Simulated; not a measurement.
# PtRb2Br5, r2SCAN: a self-consistent calculation at fixed positions

Program: an electronic-structure code (development build), plane waves with its own PAW datasets. The cell is a crystal's, with a point defect. It was generated, and needn't be a real material.

## Input

Lengths are in Å, energies in eV and positions fractional. Keys for the starting density, mixing and convergence are left out.

```yaml
crystal:
  lattice:
    - [0.050375, 5.073869, 5.094329]
    - [5.19625, -0.036494, 5.181197]
    - [5.144329, 5.108816, 0.015428]
  atoms:
    - { symbol: Pt, position: [0.982017, 0.03418, 0.009132] }
    - { symbol: Rb, position: [0.229347, 0.247341, 0.266133] }
    - { symbol: Rb, position: [0.745896, 0.762434, 0.747398] }
    - { symbol: Br, position: [0.745886, 0.238469, 0.24643] }
    - { symbol: Br, position: [0.25498, 0.748869, 0.24448] }
    - { symbol: Br, position: [0.253644, 0.773181, 0.742093] }
    - { symbol: Br, position: [0.782942, 0.208704, 0.73617] }
    - { symbol: Br, position: [0.252096, 0.249058, 0.752967] }
kpoints:
  mp_grid: { grid: [3, 3, 3], shift: [0.0, 0.5, 0.5] }
magnetization:
  spin_polarized: false
scf:
  occupations: { method: fermi_dirac }
  lower_state_search: "off"
hamiltonian:
  pseudopotentials: { kind: paw }
  xc: r2scan
basis:
  ecutwfc: 500
```

## Result

- Free energy: -33065.4710 eV per cell, -4133.1839 eV per atom (its zero depends on the PAW datasets)
- Energy extrapolated to zero smearing: -33065.4190 eV per cell
- Valence electrons: 71
- k-points at the start of the run: 14
- Spin: not polarised

Electrons near each atom are the smooth valence density's integral over a sphere (radii in Å: Pt 1.40, Rb 1.40, Br 1.40). The spheres may overlap, only waves up to 11 Å⁻¹ are summed, and the values aren't ionic charges.

| Atom | Electrons |
|---|---|
| Pt 1 | 17.00 |
| Rb 2 | 7.45 |
| Rb 3 | 7.45 |
| Br 4 | 6.28 |
| Br 5 | 6.07 |
| Br 6 | 6.06 |
| Br 7 | 6.13 |
| Br 8 | 6.10 |

Long-wave Fourier components of the smooth valence density, as its integral over the cell times exp(-iG·r), in electrons:

| h k l | d, Å | Re | Im |
|---|---|---|---|
| 0 1 0 | 5.989 | 18.6 | -8.80 |
| 1 1 1 | 5.932 | 15.3 | -8.15 |
| 0 0 1 | 5.909 | 14.3 | 4.88 |
| 1 0 0 | 5.855 | 16.7 | -4.09 |
| 0 1 1 | 5.144 | 6.06 | -1.15 |
| 1 1 0 | 5.129 | 17.3 | -2.29 |
| 1 0 1 | 5.109 | 6.82 | 1.19 |
| 1 2 1 | 3.669 | 17.9 | -3.01 |
| 0 1 -1 | 3.645 | 18.6 | -3.06 |
| 1 -1 0 | 3.625 | 10.9 | 6.68 |
| 1 1 2 | 3.625 | 11.0 | -4.61 |
| 1 0 -1 | 3.596 | 18.2 | 2.27 |
| 2 1 1 | 3.595 | 18.5 | 0.74 |
| 1 2 0 | 3.122 | 11.8 | -0.25 |

This state isn't known to be the ground state.
